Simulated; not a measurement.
# I2O4Sr2Bi2, PBE: a self-consistent calculation at fixed positions

Program: an electronic-structure code (development build), plane waves with its own PAW datasets. The cell is strained, with displaced atoms. It was generated, and needn't be a real material.

## Input

Lengths are in Å, energies in eV and positions fractional. Keys for the starting density, mixing and convergence are left out.

```yaml
crystal:
  lattice:
    - [5.942861, 0.029161, -0.010698]
    - [2.937826, -6.7847, 0.0189]
    - [0.01045, 0.020555, -5.786517]
  atoms:
    - { symbol: I, position: [0.745223, 0.500133, 0.792091] }
    - { symbol: I, position: [0.200961, 0.531412, 0.244253] }
    - { symbol: O, position: [0.30759, 0.967214, 0.004118] }
    - { symbol: O, position: [0.796558, 0.027037, 0.434931] }
    - { symbol: O, position: [0.76432, 0.969381, 0.007112] }
    - { symbol: O, position: [0.291635, 0.950604, 0.521919] }
    - { symbol: Sr, position: [0.41042, 0.163979, 0.784094] }
    - { symbol: Sr, position: [0.537274, 0.803168, 0.254301] }
    - { symbol: Bi, position: [0.112352, 0.836131, 0.764677] }
    - { symbol: Bi, position: [0.918861, 0.157564, 0.260484] }
kpoints:
  mp_grid: { grid: [4, 3, 3], shift: [0.0, 0.5, 0.5] }
magnetization:
  spin_polarized: false
scf:
  occupations: { method: fermi_dirac, width: 0.0378 }
  lower_state_search: "off"
hamiltonian:
  pseudopotentials: { kind: paw }
  xc: pbe
basis:
  ecutwfc: 420
```

## Result

- Free energy: -49180.9180 eV per cell, -4918.0918 eV per atom (its zero depends on the PAW datasets)
- Energy extrapolated to zero smearing: -49180.9180 eV per cell
- Valence electrons: 108
- k-points at the start of the run: 19
- Spin: not polarised

Electrons near each atom are the smooth valence density's integral over a sphere (radii in Å: I 1.40, O 0.95, Sr 1.40, Bi 1.40). The spheres may overlap, only waves up to 11 Å⁻¹ are summed, and the values aren't ionic charges.

| Atom | Electrons |
|---|---|
| I 1 | 15.13 |
| I 2 | 15.14 |
| O 3 | 5.73 |
| O 4 | 5.85 |
| O 5 | 5.57 |
| O 6 | 5.71 |
| Sr 7 | 8.16 |
| Sr 8 | 8.45 |
| Bi 9 | 12.68 |
| Bi 10 | 13.27 |

Long-wave Fourier components of the smooth valence density, as its integral over the cell times exp(-iG·r), in electrons:

| h k l | d, Å | Re | Im |
|---|---|---|---|
| 0 1 0 | 6.799 | 13.0 | 7.15 |
| 0 0 1 | 5.786 | 6.67 | -2.64 |
| 1 0 0 | 5.465 | 8.22 | -3.16 |
| 1 1 0 | 5.426 | 11.0 | -5.32 |
| 0 1 -1 | 4.422 | 1.59 | 2.23 |
| 0 1 1 | 4.391 | -6.53 | 0.66 |
| 1 0 1 | 3.985 | -7.37 | -3.16 |
| 1 0 -1 | 3.961 | 3.08 | 7.08 |
| 1 1 1 | 3.959 | 6.81 | -1.08 |
| 1 1 -1 | 3.957 | -15.7 | -0.06 |
| 1 -1 0 | 3.621 | -10.2 | 0.06 |
| 1 2 0 | 3.587 | 7.94 | 0.14 |
| 0 2 0 | 3.400 | 24.6 | -1.01 |
| 1 -1 1 | 3.080 | 47.6 | -1.20 |

This state isn't known to be the ground state.
